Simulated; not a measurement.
# In2Ge4Pr4, PBE: a self-consistent calculation at fixed positions

Program: an electronic-structure code (development build), plane waves with its own PAW datasets. The cell is strained, with displaced atoms. It was generated, and needn't be a real material.

## Input

Lengths are in Å, energies in eV and positions fractional. Keys for the starting density, mixing and convergence are left out.

```yaml
crystal:
  lattice:
    - [7.739979, 0.301856, 0.085466]
    - [0.301856, 7.583683, 0.033685]
    - [0.049325, 0.01944, 4.270023]
  atoms:
    - { symbol: In, position: [0.968999, 0.038018, 0.009265] }
    - { symbol: In, position: [0.50827, 0.471811, 0.051399] }
    - { symbol: Ge, position: [0.366367, 0.862847, 0.993438] }
    - { symbol: Ge, position: [0.152688, 0.375671, 0.016715] }
    - { symbol: Ge, position: [0.619771, 0.115819, 0.997619] }
    - { symbol: Ge, position: [0.892859, 0.603841, 0.974994] }
    - { symbol: Pr, position: [0.153232, 0.659878, 0.440997], spin: 2.0 }
    - { symbol: Pr, position: [0.326339, 0.199082, 0.52468], spin: 2.0 }
    - { symbol: Pr, position: [0.835596, 0.363588, 0.441815], spin: 2.0 }
    - { symbol: Pr, position: [0.668176, 0.815372, 0.448413], spin: 2.0 }
kpoints:
  mp_grid: { grid: [3, 3, 4], shift: [0.5, 0.0, 0.0] }
magnetization:
  spin_polarized: true
scf:
  occupations: { method: fermi_dirac }
hamiltonian:
  pseudopotentials: { kind: paw }
  xc: pbe
basis:
  ecutwfc: 420
```

## Result

- Free energy: -56119.1331 eV per cell, -5611.9133 eV per atom (its zero depends on the PAW datasets)
- Energy extrapolated to zero smearing: -56118.7584 eV per cell
- Valence electrons: 134
- k-points at the start of the run: 19
- Spin: collinear
- Total spin moment of the cell: about 9.2 μB

Electrons near each atom are the smooth valence density's integral over a sphere (radii in Å: In 1.40, Ge 1.40, Pr 1.40). The spheres may overlap, only waves up to 11 Å⁻¹ are summed, and the values aren't ionic charges. The spin moments are the program's own, from other spheres that don't overlap.

| Atom | Electrons | Spin moment, μB |
|---|---|---|
| In 1 | 11.44 | 0.00 |
| In 2 | 11.52 | 0.01 |
| Ge 3 | 12.85 | 0.00 |
| Ge 4 | 13.20 | -0.02 |
| Ge 5 | 12.97 | -0.01 |
| Ge 6 | 13.18 | -0.02 |
| Pr 7 | 10.51 | 2.06 |
| Pr 8 | 10.52 | 2.05 |
| Pr 9 | 10.54 | 2.06 |
| Pr 10 | 10.47 | 2.14 |

Long-wave Fourier components of the smooth valence density, as its integral over the cell times exp(-iG·r), in electrons:

| h k l | d, Å | Re | Im |
|---|---|---|---|
| 1 0 0 | 7.720 | 0.73 | -0.24 |
| 0 1 0 | 7.566 | -6.91 | -4.28 |
| 1 1 0 | 5.629 | -15.2 | 3.16 |
| 1 -1 0 | 5.203 | -11.9 | 1.49 |
| 0 0 1 | 4.269 | 32.9 | -9.82 |
| 2 0 0 | 3.860 | 1.33 | 2.17 |
| 0 2 0 | 3.783 | 3.90 | 0.94 |
| 1 0 1 | 3.771 | 0.70 | -0.20 |
| 0 1 1 | 3.730 | 3.21 | 1.04 |
| 0 1 -1 | 3.706 | 1.58 | -8.45 |
| 1 0 -1 | 3.701 | -2.51 | -0.88 |
| 2 1 0 | 3.553 | -6.35 | 1.01 |
| 1 2 0 | 3.508 | 16.3 | -0.72 |
| 1 1 1 | 3.438 | 5.09 | -2.18 |

This state isn't known to be the ground state. An open f shell has many self-consistent states, and a run often ends in a higher one.
